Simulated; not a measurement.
# Os8, RPBE +U: a self-consistent calculation at fixed positions

Program: an electronic-structure code (development build), plane waves with its own PAW datasets. The cell is strained, with displaced atoms. It was generated, and needn't be a real material.

## Input

Lengths are in Å, energies in eV and positions fractional. Keys for the starting density, mixing and convergence are left out.

```yaml
crystal:
  lattice:
    - [2.809237, 4.799865, -0.003356]
    - [-2.850162, 4.823493, -0.015957]
    - [0.009954, -0.008809, 4.465664]
  atoms:
    - { symbol: Os, position: [0.234931, 0.134219, 0.198796] }
    - { symbol: Os, position: [0.187887, 0.649919, 0.237396] }
    - { symbol: Os, position: [0.729721, 0.13474, 0.254354] }
    - { symbol: Os, position: [0.684504, 0.659558, 0.213835] }
    - { symbol: Os, position: [0.335818, 0.30926, 0.689045] }
    - { symbol: Os, position: [0.33214, 0.852341, 0.730233] }
    - { symbol: Os, position: [0.87405, 0.273802, 0.696259] }
    - { symbol: Os, position: [0.843726, 0.846974, 0.873683] }
kpoints:
  mp_grid: { grid: [4, 4, 4], shift: [0.5, 0.0, 0.0] }
magnetization:
  spin_polarized: false
scf:
  occupations: { method: fermi_dirac }
  lower_state_search: "off"
hamiltonian:
  pseudopotentials: { kind: paw }
  xc: rpbe
  hubbard:
    projectors: all-electron-ortho-atomic
    sites: [{ species: Os, l: d, u_eff: 1.61 }]
basis:
  ecutwfc: 420
```

## Result

- Free energy: -91161.7362 eV per cell, -11395.2170 eV per atom (its zero depends on the PAW datasets)
- Energy extrapolated to zero smearing: -91161.6368 eV per cell
- Valence electrons: 128
- k-points at the start of the run: 32
- Spin: not polarised

Electrons near each atom are the smooth valence density's integral over a sphere (radii in Å: Os 1.40). The spheres may overlap, only waves up to 11 Å⁻¹ are summed, and the values aren't ionic charges.

| Atom | Electrons |
|---|---|
| Os 1 | 15.15 |
| Os 2 | 15.12 |
| Os 3 | 15.42 |
| Os 4 | 15.15 |
| Os 5 | 15.03 |
| Os 6 | 15.10 |
| Os 7 | 15.12 |
| Os 8 | 15.67 |

Eigenvalues of the Hubbard occupation matrices (for one spin):

- Os 1 5d: 0.68 0.68 0.69 0.70 0.72
- Os 2 5d: 0.66 0.69 0.70 0.71 0.72
- Os 3 5d: 0.64 0.65 0.69 0.72 0.74
- Os 4 5d: 0.65 0.67 0.71 0.71 0.74
- Os 5 5d: 0.66 0.66 0.70 0.72 0.75
- Os 6 5d: 0.66 0.68 0.69 0.71 0.72
- Os 7 5d: 0.65 0.67 0.69 0.72 0.74
- Os 8 5d: 0.62 0.67 0.69 0.71 0.72

Long-wave Fourier components of the smooth valence density, as its integral over the cell times exp(-iG·r), in electrons:

| h k l | d, Å | Re | Im |
|---|---|---|---|
| 0 1 0 | 4.896 | 11.0 | -1.86 |
| 1 0 0 | 4.860 | 2.52 | -2.57 |
| 1 1 0 | 4.811 | -0.42 | 0.53 |
| 0 0 1 | 4.466 | 5.66 | -4.22 |
| 0 1 -1 | 3.309 | -0.60 | 8.50 |
| 1 0 1 | 3.291 | 7.92 | 7.04 |
| 0 1 1 | 3.290 | 11.2 | 15.2 |
| 1 0 -1 | 3.285 | -0.34 | 4.25 |
| 1 1 -1 | 3.280 | -9.47 | 2.18 |
| 1 1 1 | 3.267 | -2.17 | 5.01 |
| 1 -1 0 | 2.830 | 1.56 | 3.12 |
| 1 2 0 | 2.801 | 0.74 | -2.21 |
| 2 1 0 | 2.781 | 3.04 | 9.47 |
| 0 2 0 | 2.448 | -23.1 | -6.97 |

This state isn't known to be the ground state.
